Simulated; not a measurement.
# Cd5Ti, r2SCAN: a self-consistent calculation at fixed positions

Program: an electronic-structure code (development build), plane waves with its own PAW datasets. The cell is a known structure type with other elements put in, at an estimated volume. It was generated, and needn't be a real material.

## Input

Lengths are in Å, energies in eV and positions fractional. Keys for the starting density, mixing and convergence are left out.

```yaml
crystal:
  lattice:
    - [2.989123, 5.177312, 0.0]
    - [-2.989123, 5.177312, 0.0]
    - [0.0, 0.0, 4.745651]
  atoms:
    - { symbol: Cd, position: [0.3333, 0.3334, 0.0] }
    - { symbol: Cd, position: [0.6666, 0.6667, 0.0] }
    - { symbol: Ti, position: [0.0, 0.0, 0.0] }
    - { symbol: Cd, position: [0.5, 0.5, 0.5] }
    - { symbol: Cd, position: [0.5, 0.0, 0.5] }
    - { symbol: Cd, position: [0.0, 0.5, 0.5] }
kpoints:
  mp_grid: { grid: [4, 4, 4], shift: [0.0, 0.0, 0.0] }
magnetization:
  spin_polarized: false
scf:
  occupations: { method: gaussian, width: 0.1677 }
  lower_state_search: "off"
hamiltonian:
  pseudopotentials: { kind: paw }
  xc: r2scan
basis:
  ecutwfc: 500
```

## Result

- Free energy: -43842.9741 eV per cell, -7307.1624 eV per atom (its zero depends on the PAW datasets)
- Energy extrapolated to zero smearing: -43842.9356 eV per cell
- Valence electrons: 112
- k-points at the start of the run: 21
- Spin: not polarised

Electrons near each atom are the smooth valence density's integral over a sphere (radii in Å: Cd 1.40, Ti 1.40). The spheres may overlap, only waves up to 11 Å⁻¹ are summed, and the values aren't ionic charges.

| Atom | Electrons |
|---|---|
| Cd 1 | 18.74 |
| Cd 2 | 18.74 |
| Ti 3 | 10.26 |
| Cd 4 | 18.74 |
| Cd 5 | 18.75 |
| Cd 6 | 18.75 |

Long-wave Fourier components of the smooth valence density, as its integral over the cell times exp(-iG·r), in electrons:

| h k l | d, Å | Re | Im |
|---|---|---|---|
| 0 1 0 | 5.177 | -24.7 | 0.01 |
| 1 0 0 | 5.177 | -24.7 | -0.01 |
| 1 1 0 | 5.177 | -24.7 | 0.00 |
| 0 0 1 | 4.746 | -7.37 | 0.00 |
| 0 1 1 | 3.498 | 7.95 | 0.00 |
| 0 1 -1 | 3.498 | 7.95 | 0.00 |
| 1 0 1 | 3.498 | 7.95 | 0.00 |
| 1 0 -1 | 3.498 | 7.95 | 0.00 |
| 1 1 1 | 3.498 | 7.96 | 0.00 |
| 1 1 -1 | 3.498 | 7.96 | 0.00 |
| 1 -1 0 | 2.989 | 20.5 | 0.02 |
| 1 2 0 | 2.989 | 20.5 | -0.01 |
| 2 1 0 | 2.989 | 20.5 | 0.01 |
| 0 2 0 | 2.589 | 30.3 | 0.01 |

This state isn't known to be the ground state.
